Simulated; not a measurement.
# Au12Zn4, r2SCAN: a self-consistent calculation at fixed positions

Program: an electronic-structure code (development build), plane waves with its own PAW datasets. The cell is strained, with displaced atoms. It was generated, and needn't be a real material.

## Input

Lengths are in Å, energies in eV and positions fractional. Keys for the starting density, mixing and convergence are left out.

```yaml
crystal:
  lattice:
    - [-0.052528, 5.502486, -0.010561]
    - [8.284901, -2.829541, -0.056225]
    - [0.041329, 0.010578, -5.730655]
  atoms:
    - { symbol: Au, position: [0.141787, 0.250066, 0.996227] }
    - { symbol: Au, position: [0.3826, 0.748993, 0.478244] }
    - { symbol: Au, position: [0.869702, 0.760487, 0.987917] }
    - { symbol: Au, position: [0.619257, 0.216365, 0.487163] }
    - { symbol: Zn, position: [0.375293, 0.73888, 0.037684] }
    - { symbol: Zn, position: [0.159777, 0.267917, 0.472457] }
    - { symbol: Zn, position: [0.579987, 0.264596, 0.014947] }
    - { symbol: Zn, position: [0.879176, 0.721624, 0.48272] }
    - { symbol: Au, position: [0.522722, 0.521515, 0.7213] }
    - { symbol: Au, position: [0.013819, 0.50467, 0.256982] }
    - { symbol: Au, position: [0.483958, 0.495664, 0.24253] }
    - { symbol: Au, position: [0.005269, 0.491475, 0.743715] }
    - { symbol: Au, position: [0.185686, 0.999831, 0.703359] }
    - { symbol: Au, position: [0.285685, 0.996809, 0.172021] }
    - { symbol: Au, position: [0.765188, 0.013, 0.29097] }
    - { symbol: Au, position: [0.658447, 0.011761, 0.828155] }
kpoints:
  mp_grid: { grid: [4, 2, 3], shift: [0.0, 0.0, 0.5] }
magnetization:
  spin_polarized: false
scf:
  occupations: { method: fermi_dirac }
  lower_state_search: "off"
hamiltonian:
  pseudopotentials: { kind: paw }
  xc: r2scan
basis:
  ecutwfc: 500
```

## Result

- Free energy: -171265.1038 eV per cell, -10704.0690 eV per atom (its zero depends on the PAW datasets)
- Energy extrapolated to zero smearing: -171265.0447 eV per cell
- Valence electrons: 276
- k-points at the start of the run: 14
- Spin: not polarised

Electrons near each atom are the smooth valence density's integral over a sphere (radii in Å: Au 1.40, Zn 1.40). The spheres may overlap, only waves up to 11 Å⁻¹ are summed, and the values aren't ionic charges.

| Atom | Electrons |
|---|---|
| Au 1 | 18.00 |
| Au 2 | 17.99 |
| Au 3 | 17.91 |
| Au 4 | 18.04 |
| Zn 5 | 11.45 |
| Zn 6 | 11.31 |
| Zn 7 | 11.51 |
| Zn 8 | 11.35 |
| Au 9 | 17.99 |
| Au 10 | 18.04 |
| Au 11 | 18.11 |
| Au 12 | 17.92 |
| Au 13 | 17.95 |
| Au 14 | 18.09 |
| Au 15 | 18.05 |
| Au 16 | 18.01 |

Long-wave Fourier components of the smooth valence density, as its integral over the cell times exp(-iG·r), in electrons:

| h k l | d, Å | Re | Im |
|---|---|---|---|
| 0 1 0 | 8.257 | -0.24 | -0.64 |
| 0 0 1 | 5.730 | 3.04 | -8.82 |
| 1 -1 0 | 5.250 | -3.15 | 0.67 |
| 1 0 0 | 5.190 | -10.2 | -6.76 |
| 0 1 1 | 4.740 | 8.36 | -0.28 |
| 0 1 -1 | 4.676 | 8.89 | -1.68 |
| 0 2 0 | 4.128 | 20.8 | -11.3 |
| 1 -2 0 | 3.929 | -8.43 | -5.26 |
| 1 -1 -1 | 3.873 | 5.29 | -6.80 |
| 1 -1 1 | 3.869 | 19.5 | 0.67 |
| 1 0 1 | 3.863 | 2.34 | 1.75 |
| 1 1 0 | 3.855 | -9.70 | 4.99 |
| 1 0 -1 | 3.831 | 9.44 | -6.76 |
| 0 2 1 | 3.373 | 2.13 | 15.2 |

This state isn't known to be the ground state.
